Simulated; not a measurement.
# Ni4W, r2SCAN: a self-consistent calculation at fixed positions

Program: an electronic-structure code (development build), plane waves with its own PAW datasets. The cell matches entry 1523560 of the Crystallography Open Database, at 1.017 times its volume per atom.

## Input

Lengths are in Å, energies in eV and positions fractional. Keys for the starting density, mixing and convergence are left out.

```yaml
crystal:
  lattice:
    - [0.0, 0.0, 3.573113]
    - [2.881218, -2.881218, 1.786556]
    - [2.881218, 2.881218, -1.786556]
  atoms:
    - { symbol: Ni, position: [0.4, 0.8, 0.6] }
    - { symbol: Ni, position: [0.2, 0.4, 0.8] }
    - { symbol: Ni, position: [0.6, 0.2, 0.4] }
    - { symbol: Ni, position: [0.8, 0.6, 0.2] }
    - { symbol: W, position: [0.0, 0.0, 0.0] }
kpoints:
  mp_grid: { grid: [6, 5, 5], shift: [0.5, 0.0, 0.0] }
magnetization:
  spin_polarized: false
scf:
  occupations: { method: fermi_dirac }
  lower_state_search: "off"
hamiltonian:
  pseudopotentials: { kind: paw }
  xc: r2scan
basis:
  ecutwfc: 500
```

## Result

- Free energy: -33778.7553 eV per cell, -6755.7511 eV per atom (its zero depends on the PAW datasets)
- Energy extrapolated to zero smearing: -33778.6797 eV per cell
- Valence electrons: 86
- k-points at the start of the run: 75
- Spin: not polarised

Electrons near each atom are the smooth valence density's integral over a sphere (radii in Å: Ni 1.38, W 1.40). The spheres may overlap, only waves up to 11 Å⁻¹ are summed, and the values aren't ionic charges.

| Atom | Electrons |
|---|---|
| Ni 1 | 18.06 |
| Ni 2 | 18.06 |
| Ni 3 | 18.06 |
| Ni 4 | 18.06 |
| W 5 | 12.61 |

Long-wave Fourier components of the smooth valence density, as its integral over the cell times exp(-iG·r), in electrons:

| h k l | d, Å | Re | Im |
|---|---|---|---|
| 0 1 0 | 4.075 | -5.69 | 0.00 |
| 0 0 1 | 4.075 | -5.69 | 0.00 |
| 1 0 0 | 3.037 | -6.35 | 0.00 |
| 1 0 -1 | 3.037 | -6.35 | 0.00 |
| 1 1 0 | 3.037 | -6.35 | 0.00 |
| 1 1 -1 | 3.037 | -6.35 | 0.00 |
| 0 1 1 | 2.881 | -6.47 | 0.00 |
| 0 1 -1 | 2.881 | -6.47 | 0.00 |
| 1 -1 -1 | 2.090 | 47.5 | 0.00 |
| 1 2 0 | 2.090 | 47.5 | 0.00 |
| 1 2 -1 | 2.090 | -6.62 | 0.00 |
| 1 -1 0 | 2.090 | -6.63 | 0.00 |
| 1 0 1 | 2.090 | 47.5 | 0.00 |
| 1 0 -2 | 2.090 | -6.63 | 0.00 |

This state isn't known to be the ground state.
